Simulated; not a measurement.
# Cu4CdHo, r2SCAN +U: a self-consistent calculation at fixed positions

Program: an electronic-structure code (development build), plane waves with its own PAW datasets. The cell is strained, with displaced atoms. It was generated, and needn't be a real material.

## Input

Lengths are in Å, energies in eV and positions fractional. Keys for the starting density, mixing and convergence are left out.

```yaml
crystal:
  lattice:
    - [-0.000378, 3.61906, 3.594008]
    - [3.610631, -0.035046, 3.628676]
    - [3.552442, 3.59554, 0.023142]
  atoms:
    - { symbol: Cu, position: [0.3485, 0.374173, 0.394651] }
    - { symbol: Cu, position: [0.885115, 0.377572, 0.369751] }
    - { symbol: Cu, position: [0.366624, 0.380947, 0.865228] }
    - { symbol: Cu, position: [0.376991, 0.875034, 0.374424] }
    - { symbol: Cd, position: [0.986649, 0.006171, 0.017401] }
    - { symbol: Ho, position: [0.768456, 0.733401, 0.737237] }
kpoints:
  mp_grid: { grid: [4, 4, 5], shift: [0.0, 0.5, 0.5] }
magnetization:
  spin_polarized: false
scf:
  occupations: { method: fermi_dirac, width: 0.0328 }
hamiltonian:
  pseudopotentials: { kind: paw }
  xc: r2scan
  hubbard:
    projectors: all-electron-ortho-atomic
    sites:
      - { species: Cu, l: d, u_eff: 5.88 }
      - { species: Ho, l: f, u_eff: 7.05 }
basis:
  ecutwfc: 500
```

## Result

- Free energy: -46118.4192 eV per cell, -7686.4032 eV per atom (its zero depends on the PAW datasets)
- Energy extrapolated to zero smearing: -46118.4091 eV per cell
- Valence electrons: 117
- k-points at the start of the run: 40
- Spin: not polarised

Electrons near each atom are the smooth valence density's integral over a sphere (radii in Å: Cu 1.40, Cd 1.40, Ho 1.40). The spheres may overlap, only waves up to 11 Å⁻¹ are summed, and the values aren't ionic charges.

| Atom | Electrons |
|---|---|
| Cu 1 | 18.75 |
| Cu 2 | 18.73 |
| Cu 3 | 18.72 |
| Cu 4 | 18.72 |
| Cd 5 | 18.84 |
| Ho 6 | 18.83 |

Eigenvalues of the Hubbard occupation matrices (for one spin):

- Cu 1 3d: 0.98 0.98 0.99 0.99 0.99
- Cu 2 3d: 0.98 0.98 0.99 0.99 0.99
- Cu 3 3d: 0.98 0.98 0.99 0.99 0.99
- Cu 4 3d: 0.98 0.98 0.99 0.99 0.99
- Ho 6 4f: 0.00 0.10 1.00 1.00 1.00 1.00 1.00

Long-wave Fourier components of the smooth valence density, as its integral over the cell times exp(-iG·r), in electrons:

| h k l | d, Å | Re | Im |
|---|---|---|---|
| 0 1 0 | 4.208 | -9.49 | -7.28 |
| 1 0 0 | 4.155 | -2.12 | -8.89 |
| 1 1 1 | 4.154 | -5.80 | 6.45 |
| 0 0 1 | 4.119 | -10.3 | -7.17 |
| 1 0 1 | 3.624 | 0.81 | 0.25 |
| 1 1 0 | 3.599 | -4.38 | 0.68 |
| 0 1 1 | 3.581 | 2.17 | -5.09 |
| 1 -1 0 | 2.568 | 23.2 | 3.08 |
| 1 2 1 | 2.559 | 23.6 | -0.10 |
| 0 1 -1 | 2.558 | 23.7 | 3.58 |
| 2 1 1 | 2.550 | 24.0 | -0.27 |
| 1 1 2 | 2.527 | 23.4 | -1.40 |
| 1 0 -1 | 2.518 | 22.5 | 5.00 |
| 1 -1 1 | 2.197 | 28.1 | 28.3 |

This state isn't known to be the ground state.
